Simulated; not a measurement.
# EuS, a composed functional: a self-consistent calculation at fixed positions

Program: an electronic-structure code (development build), plane waves with its own PAW datasets. The cell is a known structure type with other elements put in, at an estimated volume. It was generated, and needn't be a real material.

## Input

Lengths are in Å, energies in eV and positions fractional. Keys for the starting density, mixing and convergence are left out.

```yaml
crystal:
  lattice:
    - [0.0, 2.857472, 2.857472]
    - [2.857472, 0.0, 2.857472]
    - [2.857472, 2.857472, 0.0]
  atoms:
    - { symbol: Eu, position: [0.0, 0.0, 0.0], spin: 7.0 }
    - { symbol: S, position: [0.5, 0.5, 0.5] }
kpoints:
  mp_grid: { grid: [6, 6, 6], shift: [0, 0, 0] }
magnetization:
  spin_polarized: true
scf:
  occupations: { method: fermi_dirac, width: 0.0189 }
hamiltonian:
  pseudopotentials: { kind: paw }
  xc: { preset: r2scan0, exx: 0.177 }
basis:
  ecutwfc: 500
```

## Result

- Free energy: -9689.0593 eV per cell, -4844.5297 eV per atom (its zero depends on the PAW datasets)
- Energy extrapolated to zero smearing: -9689.0593 eV per cell
- Valence electrons: 23
- k-points at the start of the run: 16
- Spin: collinear
- Total spin moment of the cell: about 7.0 μB

Electrons near each atom are the smooth valence density's integral over a sphere (radii in Å: Eu 1.40, S 1.32). The spheres may overlap, only waves up to 11 Å⁻¹ are summed, and the values aren't ionic charges. The spin moments are the program's own, from other spheres that don't overlap.

| Atom | Electrons | Spin moment, μB |
|---|---|---|
| Eu 1 | 14.92 | 6.83 |
| S 2 | 5.51 | -0.07 |

Long-wave Fourier components of the smooth valence density, as its integral over the cell times exp(-iG·r), in electrons:

| h k l | d, Å | Re | Im |
|---|---|---|---|
| 0 0 1 | 3.300 | 7.44 | 0.00 |
| 0 1 0 | 3.300 | 7.44 | 0.00 |
| 1 0 0 | 3.300 | 7.44 | 0.00 |
| 1 1 1 | 3.300 | 7.44 | 0.00 |
| 0 1 1 | 2.857 | 11.9 | 0.00 |
| 1 0 1 | 2.857 | 11.9 | 0.00 |
| 1 1 0 | 2.857 | 11.9 | 0.00 |
| 0 1 -1 | 2.021 | 6.96 | 0.00 |
| 1 0 -1 | 2.021 | 6.96 | 0.00 |
| 1 1 2 | 2.021 | 6.96 | 0.00 |
| 1 2 1 | 2.021 | 6.96 | 0.00 |
| 1 -1 0 | 2.021 | 6.96 | 0.00 |
| 2 1 1 | 2.021 | 6.96 | 0.00 |
| 0 1 2 | 1.723 | 4.39 | 0.00 |

This state isn't known to be the ground state.
